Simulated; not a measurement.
# Pb2O6Rb4, PBE: a self-consistent calculation at fixed positions

Program: an electronic-structure code (development build), plane waves with its own PAW datasets. The cell is disordered. It was generated, and needn't be a real material.

## Input

Lengths are in Å, energies in eV and positions fractional. Keys for the starting density, mixing and convergence are left out.

```yaml
crystal:
  lattice:
    - [7.331602, -0.11665, -1.080202]
    - [0.916445, 6.781057, -0.216589]
    - [-0.405859, -0.767689, 5.199038]
  atoms:
    - { symbol: Pb, position: [0.373555, 0.156936, 0.556349] }
    - { symbol: Pb, position: [0.645242, 0.58817, 0.770527] }
    - { symbol: O, position: [0.927623, 0.889115, 0.116278] }
    - { symbol: O, position: [0.076037, 0.278736, 0.495483] }
    - { symbol: O, position: [0.968614, 0.075113, 0.534235] }
    - { symbol: O, position: [0.524016, 0.865957, 0.613381] }
    - { symbol: O, position: [0.717124, 0.76442, 0.211123] }
    - { symbol: O, position: [0.738862, 0.867625, 0.556391] }
    - { symbol: Rb, position: [0.67512, 0.324104, 0.217852] }
    - { symbol: Rb, position: [0.141664, 0.256474, 0.008752] }
    - { symbol: Rb, position: [0.350398, 0.765895, 0.118426] }
    - { symbol: Rb, position: [0.048198, 0.667465, 0.504542] }
kpoints:
  mp_grid: { grid: [3, 3, 4], shift: [0.5, 0.0, 0.0] }
magnetization:
  spin_polarized: false
scf:
  occupations: { method: fermi_dirac }
  lower_state_search: "off"
hamiltonian:
  pseudopotentials: { kind: paw }
  xc: pbe
basis:
  ecutwfc: 420
```

## Result

- Free energy: -40271.0789 eV per cell, -3355.9232 eV per atom (its zero depends on the PAW datasets)
- Energy extrapolated to zero smearing: -40270.9320 eV per cell
- Valence electrons: 100
- k-points at the start of the run: 19
- Spin: not polarised

Electrons near each atom are the smooth valence density's integral over a sphere (radii in Å: Pb 1.40, O 0.95, Rb 1.40). The spheres may overlap, only waves up to 11 Å⁻¹ are summed, and the values aren't ionic charges.

| Atom | Electrons |
|---|---|
| Pb 1 | 12.12 |
| Pb 2 | 12.03 |
| O 3 | 5.29 |
| O 4 | 5.51 |
| O 5 | 5.32 |
| O 6 | 5.56 |
| O 7 | 5.40 |
| O 8 | 5.35 |
| Rb 9 | 7.50 |
| Rb 10 | 7.55 |
| Rb 11 | 7.55 |
| Rb 12 | 7.54 |

Long-wave Fourier components of the smooth valence density, as its integral over the cell times exp(-iG·r), in electrons:

| h k l | d, Å | Re | Im |
|---|---|---|---|
| 1 0 0 | 7.208 | -3.16 | 6.72 |
| 0 1 0 | 6.703 | 6.59 | 5.60 |
| 1 1 0 | 5.129 | -14.5 | -12.0 |
| 0 0 1 | 5.075 | -17.3 | 1.04 |
| 1 -1 0 | 4.714 | 20.0 | 1.03 |
| 1 0 -1 | 4.606 | -1.77 | 9.87 |
| 0 1 -1 | 4.410 | -9.84 | 8.78 |
| 1 1 -1 | 4.217 | 5.71 | 3.34 |
| 1 0 1 | 3.807 | -0.93 | -6.34 |
| 0 1 1 | 3.759 | -9.15 | 2.52 |
| 2 0 0 | 3.604 | 2.23 | -9.04 |
| 1 -1 -1 | 3.480 | 1.42 | -5.77 |
| 1 -1 1 | 3.428 | 1.75 | 7.35 |
| 0 2 0 | 3.352 | -20.5 | -1.35 |

This state isn't known to be the ground state.
